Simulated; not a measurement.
# Ru4Ga8, a composed functional: a self-consistent calculation at fixed positions

Program: an electronic-structure code (development build), plane waves with its own PAW datasets. The cell is a slab in vacuum. It was generated, and needn't be a real material.

## Input

Lengths are in Å, energies in eV and positions fractional. Keys for the starting density, mixing and convergence are left out.

```yaml
crystal:
  lattice:
    - [5.066224, 0.0, 0.0]
    - [-0.29132, 5.800952, 0.0]
    - [0.0, 0.0, 17.896719]
  atoms:
    - { symbol: Ru, position: [0.158758, 0.99747, 0.051886] }
    - { symbol: Ru, position: [0.174778, 0.050453, 0.243774] }
    - { symbol: Ru, position: [0.822201, 0.516026, 0.153405] }
    - { symbol: Ru, position: [0.81795, 0.540179, 0.347689] }
    - { symbol: Ga, position: [0.664325, 0.802421, 0.060756] }
    - { symbol: Ga, position: [0.640067, 0.827935, 0.253087] }
    - { symbol: Ga, position: [0.672729, 0.205304, 0.04864] }
    - { symbol: Ga, position: [0.636727, 0.244674, 0.26084] }
    - { symbol: Ga, position: [0.349489, 0.309468, 0.157181] }
    - { symbol: Ga, position: [0.331044, 0.333043, 0.345037] }
    - { symbol: Ga, position: [0.370628, 0.726041, 0.157858] }
    - { symbol: Ga, position: [0.348344, 0.70869, 0.351777] }
kpoints:
  mp_grid: { grid: [4, 3, 1], shift: [0.5, 0.0, 0.0] }
magnetization:
  spin_polarized: false
scf:
  occupations: { method: fermi_dirac, width: 0.0736 }
  lower_state_search: "off"
hamiltonian:
  pseudopotentials: { kind: paw }
  xc: { exchange: pbe, correlation: lyp }
basis:
  ecutwfc: 420
```

## Result

- Free energy: -53762.5466 eV per cell, -4480.2122 eV per atom (its zero depends on the PAW datasets)
- Energy extrapolated to zero smearing: -53762.4652 eV per cell
- Valence electrons: 168
- k-points at the start of the run: 6
- Spin: not polarised

Electrons near each atom are the smooth valence density's integral over a sphere (radii in Å: Ru 1.40, Ga 1.40). The spheres may overlap, only waves up to 11 Å⁻¹ are summed, and the values aren't ionic charges.

| Atom | Electrons |
|---|---|
| Ru 1 | 14.78 |
| Ru 2 | 15.12 |
| Ru 3 | 15.03 |
| Ru 4 | 14.96 |
| Ga 5 | 12.19 |
| Ga 6 | 12.40 |
| Ga 7 | 11.97 |
| Ga 8 | 12.53 |
| Ga 9 | 12.46 |
| Ga 10 | 12.34 |
| Ga 11 | 12.43 |
| Ga 12 | 12.19 |

Long-wave Fourier components of the smooth valence density, as the integral over the cell of the density times exp(-iG·r), in electrons:

| h k l | d, Å | Re | Im |
|---|---|---|---|
| 0 0 1 | 17.897 | 37.7 | -123 |
| 0 0 2 | 8.948 | -36.8 | -23.1 |
| 0 0 3 | 5.966 | 20.3 | -12.2 |
| 0 1 0 | 5.801 | -2.11 | 1.03 |
| 0 1 1 | 5.518 | 21.7 | 6.83 |
| 0 1 -1 | 5.518 | 20.9 | -10.2 |
| 1 0 0 | 5.060 | -27.0 | 1.57 |
| 1 0 1 | 4.869 | -5.12 | 29.7 |
| 1 0 -1 | 4.869 | -1.51 | -14.2 |
| 0 1 2 | 4.868 | 10.9 | -12.4 |
| 0 1 -2 | 4.868 | 12.0 | 18.1 |
| 0 0 4 | 4.474 | -9.91 | -32.4 |
| 1 0 2 | 4.404 | 15.7 | 7.90 |
| 1 0 -2 | 4.404 | 6.15 | 3.22 |

This state isn't known to be the ground state.
